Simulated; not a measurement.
# Mn2Ni2O6, PBEsol +U: a self-consistent calculation at fixed positions

Program: an electronic-structure code (development build), plane waves with its own PAW datasets. The cell is a known structure type with other elements put in, at an estimated volume. It was generated, and needn't be a real material.

## Input

Lengths are in Å, energies in eV and positions fractional. Keys for the starting density, mixing and convergence are left out.

```yaml
crystal:
  lattice:
    - [2.560985, 4.435754, 0.0]
    - [-2.560985, 4.435754, 0.0]
    - [-2.560985, 1.478581, 4.493822]
  atoms:
    - { symbol: Mn, position: [0.27616, 0.44768, 0.82848], spin: 0.0 }
    - { symbol: Mn, position: [0.77616, 0.44768, 0.32848], spin: 0.0 }
    - { symbol: Ni, position: [0.0, 0.0, 0.0], spin: -4.0 }
    - { symbol: Ni, position: [0.5, 0.0, 0.5], spin: -4.0 }
    - { symbol: O, position: [0.1235, 0.1558, 0.1902] }
    - { symbol: O, position: [0.7207, 0.9333, 0.1902] }
    - { symbol: O, position: [0.346, 0.5305, 0.1902] }
    - { symbol: O, position: [0.2207, 0.1558, 0.6902] }
    - { symbol: O, position: [0.846, 0.9333, 0.6902] }
    - { symbol: O, position: [0.6235, 0.5305, 0.6902] }
kpoints:
  mp_grid: { grid: [4, 5, 4], shift: [0.0, 0.0, 0.0] }
magnetization:
  spin_polarized: true
scf:
  occupations: { method: fermi_dirac }
  lower_state_search: "off"
hamiltonian:
  pseudopotentials: { kind: paw }
  xc: pbesol
  hubbard:
    projectors: all-electron-ortho-atomic
    sites:
      - { species: Mn, l: d, u_eff: 1.35 }
      - { species: Ni, l: d, u_eff: 3.55 }
      - { species: O, l: p, u_eff: 0.0 }
    v: [{ species: [Mn, O], l: [d, p], v: 1.22, r_cut: 2.504 }]
basis:
  ecutwfc: 420
```

## Result

- Free energy: -22704.2879 eV per cell, -2270.4288 eV per atom (its zero depends on the PAW datasets)
- Valence electrons: 102
- Spin: collinear
- Total spin moment of the cell: about -10.0 μB

Electrons near each atom are the smooth valence density's integral over a sphere (radii in Å: Mn 1.40, Ni 1.38, O 0.95). The spheres may overlap, only waves up to 11 Å⁻¹ are summed, and the values aren't ionic charges. The spin moments are the program's own, from other spheres that don't overlap.

| Atom | Electrons | Spin moment, μB |
|---|---|---|
| Mn 1 | 14.21 | -3.37 |
| Mn 2 | 14.21 | -3.37 |
| Ni 3 | 18.61 | -1.20 |
| Ni 4 | 18.61 | -1.20 |
| O 5 | 5.61 | 0.05 |
| O 6 | 5.61 | 0.04 |
| O 7 | 5.61 | 0.05 |
| O 8 | 5.61 | 0.05 |
| O 9 | 5.61 | 0.05 |
| O 10 | 5.61 | 0.04 |

Long-wave Fourier components of the smooth valence density, as its integral over the cell times exp(-iG·r), in electrons:

| h k l | d, Å | Re | Im |
|---|---|---|---|
| 0 1 0 | 3.705 | 12.6 | -9.64 |
| 1 0 -1 | 3.705 | 12.6 | -9.64 |
| 1 1 1 | 3.705 | 12.6 | 9.64 |
| 1 1 -1 | 2.684 | 36.2 | 13.0 |
| 0 1 2 | 2.684 | 36.2 | -13.0 |
| 1 0 1 | 2.684 | 36.2 | -13.0 |
| 1 2 1 | 2.561 | 32.6 | 0.00 |
| 2 1 0 | 2.561 | 32.6 | 0.00 |
| 1 -1 -1 | 2.561 | 32.6 | 0.00 |
| 0 0 2 | 2.247 | -1.47 | -0.18 |
| 1 2 0 | 2.225 | -14.4 | 5.70 |
| 1 2 2 | 2.225 | 14.4 | 5.70 |
| 2 1 -1 | 2.225 | 14.4 | -5.70 |
| 1 -1 0 | 2.225 | 14.4 | 5.70 |

This state isn't known to be the ground state.
